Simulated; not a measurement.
# Ir2Li2Ga4, revPBE: a self-consistent calculation at fixed positions

Program: an electronic-structure code (development build), plane waves with its own PAW datasets. The cell is strained, with displaced atoms. It was generated, and needn't be a real material.

## Input

Lengths are in Å, energies in eV and positions fractional. Keys for the starting density, mixing and convergence are left out.

```yaml
crystal:
  lattice:
    - [-2.972136, 5.940481, 2.967157]
    - [2.970483, -0.004495, 2.974493]
    - [2.972181, 2.973359, -0.006193]
  atoms:
    - { symbol: Ir, position: [0.989764, 0.016899, 0.00488] }
    - { symbol: Ir, position: [0.502063, 0.489607, 0.008091] }
    - { symbol: Li, position: [0.258949, 0.773147, 0.458178] }
    - { symbol: Li, position: [0.735119, 0.240179, 0.505677] }
    - { symbol: Ga, position: [0.106728, 0.339042, 0.280008] }
    - { symbol: Ga, position: [0.623957, 0.877425, 0.227993] }
    - { symbol: Ga, position: [0.385652, 0.119428, 0.747251] }
    - { symbol: Ga, position: [0.869304, 0.651717, 0.716589] }
kpoints:
  mp_grid: { grid: [3, 5, 5], shift: [0.0, 0.0, 0.5] }
magnetization:
  spin_polarized: false
scf:
  occupations: { method: methfessel_paxton, width: 0.0293 }
  lower_state_search: "off"
hamiltonian:
  pseudopotentials: { kind: paw }
  xc: revpbe
basis:
  ecutwfc: 420
```

## Result

- Free energy: -39451.2134 eV per cell, -4931.4017 eV per atom (its zero depends on the PAW datasets)
- Energy extrapolated to zero smearing: -39451.2135 eV per cell
- Valence electrons: 92
- k-points at the start of the run: 38
- Spin: not polarised

Electrons near each atom are the smooth valence density's integral over a sphere (radii in Å: Ir 1.40, Li 1.40, Ga 1.40). The spheres may overlap, only waves up to 11 Å⁻¹ are summed, and the values aren't ionic charges.

| Atom | Electrons |
|---|---|
| Ir 1 | 16.31 |
| Ir 2 | 16.33 |
| Li 3 | 3.25 |
| Li 4 | 3.41 |
| Ga 5 | 12.41 |
| Ga 6 | 12.49 |
| Ga 7 | 12.40 |
| Ga 8 | 12.48 |

Long-wave Fourier components of the smooth valence density, as its integral over the cell times exp(-iG·r), in electrons:

| h k l | d, Å | Re | Im |
|---|---|---|---|
| 1 0 0 | 6.861 | -0.43 | 3.03 |
| 0 1 0 | 3.591 | 3.77 | -2.21 |
| 1 0 1 | 3.590 | -3.74 | 0.32 |
| 0 1 1 | 3.583 | 0.57 | -1.05 |
| 0 0 1 | 3.439 | 15.9 | -1.36 |
| 1 -1 0 | 3.436 | 20.2 | 0.98 |
| 2 0 0 | 3.430 | 21.4 | 1.15 |
| 1 1 1 | 3.429 | 16.3 | -1.37 |
| 1 1 0 | 2.976 | -12.0 | -1.45 |
| 2 0 1 | 2.973 | -12.2 | -2.43 |
| 1 -1 -1 | 2.972 | -12.6 | 3.02 |
| 1 0 -1 | 2.732 | -2.71 | 2.37 |
| 2 -1 0 | 2.728 | 2.50 | 5.38 |
| 2 1 1 | 2.725 | 0.61 | 1.91 |

This state isn't known to be the ground state.
